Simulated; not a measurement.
# CaMg2Sb2, r2SCAN: a self-consistent calculation at fixed positions

Program: an electronic-structure code (development build), plane waves with its own PAW datasets. The cell matches entry 7221200 of the Crystallography Open Database, at 1.028 times its volume per atom.

## Input

Lengths are in Å, energies in eV and positions fractional. Keys for the starting density, mixing and convergence are left out.

```yaml
crystal:
  lattice:
    - [4.703339, 0.0, 0.0]
    - [-2.351669, 4.073213, 0.0]
    - [0.0, 0.0, 7.650495]
  atoms:
    - { symbol: Ca, position: [0.0, 0.0, 0.0] }
    - { symbol: Mg, position: [0.3333, 0.6667, 0.6315] }
    - { symbol: Mg, position: [0.6667, 0.3333, 0.3685] }
    - { symbol: Sb, position: [0.3333, 0.6667, 0.246] }
    - { symbol: Sb, position: [0.6667, 0.3333, 0.754] }
kpoints:
  mp_grid: { grid: [5, 5, 3], shift: [0.0, 0.0, 0.0] }
magnetization:
  spin_polarized: false
scf:
  occupations: { method: gaussian, width: 0.1722 }
  lower_state_search: "off"
hamiltonian:
  pseudopotentials: { kind: paw }
  xc: r2scan
basis:
  ecutwfc: 500
```

## Result

- Free energy: -18677.1595 eV per cell, -3735.4319 eV per atom (its zero depends on the PAW datasets)
- Energy extrapolated to zero smearing: -18677.1595 eV per cell
- Valence electrons: 60
- k-points at the start of the run: 24
- Spin: not polarised

Electrons near each atom are the smooth valence density's integral over a sphere (radii in Å: Ca 1.40, Mg 1.40, Sb 1.40). The spheres may overlap, only waves up to 11 Å⁻¹ are summed, and the values aren't ionic charges.

| Atom | Electrons |
|---|---|
| Ca 1 | 8.31 |
| Mg 2 | 8.84 |
| Mg 3 | 8.84 |
| Sb 4 | 13.28 |
| Sb 5 | 13.28 |

Long-wave Fourier components of the smooth valence density, as its integral over the cell times exp(-iG·r), in electrons:

| h k l | d, Å | Re | Im |
|---|---|---|---|
| 0 0 1 | 7.651 | -3.03 | 0.00 |
| 0 1 0 | 4.073 | -12.2 | 0.00 |
| 1 0 0 | 4.073 | -12.2 | 0.00 |
| 1 -1 0 | 4.073 | -12.2 | 0.00 |
| 0 0 2 | 3.825 | -16.0 | 0.00 |
| 0 1 1 | 3.595 | 19.4 | 0.00 |
| 0 1 -1 | 3.595 | 3.09 | 0.00 |
| 1 0 1 | 3.595 | 3.09 | 0.00 |
| 1 0 -1 | 3.595 | 19.4 | 0.00 |
| 1 -1 1 | 3.595 | 19.4 | 0.00 |
| 1 -1 -1 | 3.595 | 3.10 | 0.00 |
| 1 0 2 | 2.788 | 1.60 | 0.00 |
| 1 0 -2 | 2.788 | 26.6 | 0.00 |
| 0 1 2 | 2.788 | 26.6 | 0.00 |

This state isn't known to be the ground state.
